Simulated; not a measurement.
# Cu2F4, a composed functional: a self-consistent calculation at fixed positions

Program: an electronic-structure code (development build), plane waves with its own PAW datasets. The cell matches entry 1533167 of the Crystallography Open Database, at 0.989 times its volume per atom.

## Input

Lengths are in Å, energies in eV and positions fractional. Keys for the starting density, mixing and convergence are left out.

```yaml
crystal:
  lattice:
    - [3.29700522, 0.0, 0.0]
    - [0.0, 4.55243786, 0.0]
    - [-2.76040741, 0.0, 4.57417876]
  atoms:
    - { symbol: Cu, position: [0.0, 0.0, 0.0], spin: 1.0 }
    - { symbol: Cu, position: [0.0, 0.5, 0.5], spin: -1.0 }
    - { symbol: F, position: [0.2558, 0.2968, 0.2951] }
    - { symbol: F, position: [0.7442, 0.7968, 0.2049] }
    - { symbol: F, position: [0.7442, 0.7032, 0.7049] }
    - { symbol: F, position: [0.2558, 0.2032, 0.7951] }
kpoints:
  mp_grid: { grid: [4, 2, 2], shift: [0, 0, 0] }
magnetization:
  spin_polarized: true
scf:
  occupations: { method: methfessel_paxton, width: 0.0255 }
hamiltonian:
  pseudopotentials: { kind: paw }
  xc:
    exchange: hjs_pbesol
    correlation: pbesol
    exx: { coeff: 0.164, omega: 0.255 }
basis:
  ecutwfc: 420
```

## Result

The hybrid ran on the mesh above. Its free energy and density were then corrected to a 6×4×4 mesh, by adding the change that a PBEsol run showed between the two meshes.

- Free energy: -16396.0177 eV per cell, -2732.6696 eV per atom (its zero depends on the PAW datasets)
- Valence electrons: 66
- k-points at the start of the run: 12
- Spin: collinear
- Total spin moment of the cell: about 0.0 μB

Electrons near each atom are the smooth valence density's integral over a sphere (radii in Å: Cu 1.40, F 0.96). The spheres may overlap, only waves up to 11 Å⁻¹ are summed, and the values aren't ionic charges. The spin moments are the program's own, from other spheres that don't overlap.

| Atom | Electrons | Spin moment, μB |
|---|---|---|
| Cu 1 | 18.85 | 0.78 |
| Cu 2 | 18.85 | -0.78 |
| F 3 | 6.74 | 0.00 |
| F 4 | 6.74 | 0.00 |
| F 5 | 6.74 | 0.00 |
| F 6 | 6.74 | 0.00 |

Long-wave Fourier components of the smooth valence density, as its integral over the cell times exp(-iG·r), in electrons:

| h k l | d, Å | Re | Im |
|---|---|---|---|
| 0 1 1 | 3.227 | 31.4 | 0.00 |
| 0 1 -1 | 3.227 | 31.4 | 0.00 |
| 1 0 0 | 2.823 | 27.2 | 0.00 |
| 1 1 -1 | 2.658 | 21.4 | 0.00 |
| 1 -1 -1 | 2.658 | 21.4 | 0.00 |
| 1 0 -2 | 2.527 | 16.6 | 0.00 |
| 1 1 0 | 2.399 | -18.0 | 0.00 |
| 1 -1 0 | 2.399 | 18.0 | 0.00 |
| 0 0 2 | 2.287 | 9.74 | 0.00 |
| 0 2 0 | 2.276 | 9.94 | 0.00 |
| 1 1 -2 | 2.209 | 14.6 | 0.00 |
| 1 -1 -2 | 2.209 | -14.6 | 0.00 |
| 0 1 2 | 2.044 | 8.47 | 0.00 |
| 0 1 -2 | 2.044 | -8.47 | 0.00 |

This state isn't known to be the ground state.
